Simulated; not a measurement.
# SbCl6Rb2Br, PBE: a self-consistent calculation at fixed positions

Program: an electronic-structure code (development build), plane waves with its own PAW datasets. The cell is a crystal's, with a point defect. It was generated, and needn't be a real material.

## Input

Lengths are in Å, energies in eV and positions fractional. Keys for the starting density, mixing and convergence are left out.

```yaml
crystal:
  lattice:
    - [0.068923, 5.368433, 5.396139]
    - [5.277627, 0.108882, 5.35618]
    - [5.318549, 5.369397, 0.067959]
  atoms:
    - { symbol: Sb, position: [0.930748, 0.963572, 0.060559] }
    - { symbol: Cl, position: [0.761671, 0.310718, 0.181534] }
    - { symbol: Cl, position: [0.236162, 0.786754, 0.172783] }
    - { symbol: Cl, position: [0.257202, 0.728314, 0.778306] }
    - { symbol: Cl, position: [0.747381, 0.217997, 0.789433] }
    - { symbol: Cl, position: [0.299136, 0.25997, 0.726355] }
    - { symbol: Cl, position: [0.716821, 0.80884, 0.242332] }
    - { symbol: Rb, position: [0.235202, 0.263518, 0.263054] }
    - { symbol: Rb, position: [0.742885, 0.754909, 0.777663] }
    - { symbol: Br, position: [0.441165, 0.560585, 0.490163] }
kpoints:
  mp_grid: { grid: [3, 3, 3], shift: [0.0, 0.0, 0.0] }
magnetization:
  spin_polarized: false
scf:
  occupations: { method: tetrahedron }
  lower_state_search: "off"
hamiltonian:
  pseudopotentials: { kind: paw }
  xc: pbe
basis:
  ecutwfc: 420
```

## Result

- Free energy: -22285.5625 eV per cell, -2228.5563 eV per atom (its zero depends on the PAW datasets)
- Valence electrons: 82
- k-points at the start of the run: 14
- Spin: not polarised

Electrons near each atom are the smooth valence density's integral over a sphere (radii in Å: Sb 1.40, Cl 1.28, Rb 1.40, Br 1.40). The spheres may overlap, only waves up to 11 Å⁻¹ are summed, and the values aren't ionic charges.

| Atom | Electrons |
|---|---|
| Sb 1 | 13.55 |
| Cl 2 | 6.18 |
| Cl 3 | 6.29 |
| Cl 4 | 6.20 |
| Cl 5 | 6.24 |
| Cl 6 | 6.17 |
| Cl 7 | 6.57 |
| Rb 8 | 7.42 |
| Rb 9 | 7.43 |
| Br 10 | 6.07 |

Long-wave Fourier components of the smooth valence density, as its integral over the cell times exp(-iG·r), in electrons:

| h k l | d, Å | Re | Im |
|---|---|---|---|
| 1 1 1 | 6.222 | 7.85 | 3.57 |
| 0 0 1 | 6.118 | 14.1 | -3.97 |
| 1 0 0 | 6.114 | 4.11 | 3.31 |
| 0 1 0 | 6.054 | 8.00 | 4.65 |
| 1 1 0 | 5.341 | 12.8 | 8.61 |
| 1 0 1 | 5.313 | 15.3 | 3.13 |
| 0 1 1 | 5.263 | 14.6 | -1.10 |
| 2 1 1 | 3.805 | 13.8 | 6.87 |
| 1 1 2 | 3.778 | 17.4 | -6.41 |
| 1 2 1 | 3.758 | 14.9 | 8.17 |
| 1 0 -1 | 3.740 | 12.7 | 13.0 |
| 0 1 -1 | 3.729 | 13.7 | 6.70 |
| 1 -1 0 | 3.701 | 13.7 | 6.15 |
| 2 2 1 | 3.244 | 1.90 | 7.44 |

This state isn't known to be the ground state.
